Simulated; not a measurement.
# CF6Fe, LDA with spin-orbit coupling: a self-consistent calculation at fixed positions

Program: an electronic-structure code (development build), plane waves with its own PAW datasets. The cell is a known structure type with other elements put in, at an estimated volume. It was generated, and needn't be a real material.

## Input

Lengths are in Å, energies in eV and positions fractional. Keys for the starting density, mixing and convergence are left out.

```yaml
crystal:
  lattice:
    - [2.37977346, 4.12188573, 0.0]
    - [-2.37977346, 4.12188573, 0.0]
    - [0.0, -2.74792148, 4.30886948]
  atoms:
    - { symbol: C, position: [0.5, 0.5, 0.5] }
    - { symbol: F, position: [0.239, 0.619, 0.76] }
    - { symbol: F, position: [0.902, 0.239, 0.76] }
    - { symbol: F, position: [0.619, 0.902, 0.76] }
    - { symbol: F, position: [0.761, 0.381, 0.24] }
    - { symbol: F, position: [0.098, 0.761, 0.24] }
    - { symbol: F, position: [0.381, 0.098, 0.24] }
    - { symbol: Fe, position: [0.0, 0.0, 0.0], spin: 4, spin_axis: [-0.36146, 0.78748, -0.49923] }
kpoints:
  mp_grid: { grid: [5, 5, 4], shift: [0.0, 0.0, 0.5] }
magnetization:
  noncollinear: true
  spin_orbit: true
scf:
  occupations: { method: fermi_dirac }
hamiltonian:
  pseudopotentials: { kind: paw_fr }
  xc: lda
basis:
  ecutwfc: 420
```

## Result

- Free energy: -9416.2506 eV per cell, -1177.0313 eV per atom (its zero depends on the PAW datasets)
- Energy extrapolated to zero smearing: -9416.1778 eV per cell
- Valence electrons: 62
- k-points at the start of the run: 50
- Spin: spinor wavefunctions
- Total spin moment of the cell: about (-0.8, 1.8, -0.4) μB

Electrons near each atom are the smooth valence density's integral over a sphere (radii in Å: C 1.06, F 0.96, Fe 1.40). The spheres may overlap, only waves up to 11 Å⁻¹ are summed, and the values aren't ionic charges. The spin moments are the program's own, under a smooth weight round each atom that overlaps its neighbours', so an atom can show some of a neighbour's spin and they needn't add up to the total.

| Atom | Electrons | Spin moment (x, y, z), μB |
|---|---|---|
| C 1 | 2.85 | 0.00, 0.00, 0.00 |
| F 2 | 6.63 | -0.07, 0.16, -0.03 |
| F 3 | 6.64 | -0.07, 0.16, -0.04 |
| F 4 | 6.64 | -0.07, 0.16, -0.03 |
| F 5 | 6.63 | -0.07, 0.16, -0.03 |
| F 6 | 6.64 | -0.07, 0.16, -0.04 |
| F 7 | 6.64 | -0.07, 0.16, -0.03 |
| Fe 8 | 17.75 | -0.68, 1.48, -0.33 |

Long-wave Fourier components of the smooth valence density, as its integral over the cell times exp(-iG·r), in electrons:

| h k l | d, Å | Re | Im |
|---|---|---|---|
| 0 0 1 | 4.309 | 12.7 | 0.00 |
| 0 1 0 | 3.927 | 12.0 | 0.00 |
| 1 0 0 | 3.927 | 12.0 | 0.00 |
| 1 1 -1 | 3.927 | 12.0 | 0.00 |
| 1 1 0 | 3.475 | 17.2 | 0.00 |
| 0 1 -1 | 3.475 | 17.2 | 0.00 |
| 1 0 -1 | 3.475 | 17.2 | 0.00 |
| 0 1 1 | 2.543 | 9.11 | 0.00 |
| 1 0 1 | 2.543 | 9.11 | 0.00 |
| 1 1 -2 | 2.543 | 9.11 | 0.00 |
| 1 -1 0 | 2.380 | -2.44 | 0.00 |
| 1 2 -1 | 2.380 | -2.44 | 0.00 |
| 2 1 -1 | 2.380 | -2.44 | 0.00 |
| 1 1 1 | 2.190 | 6.84 | 0.00 |

This state isn't known to be the ground state.
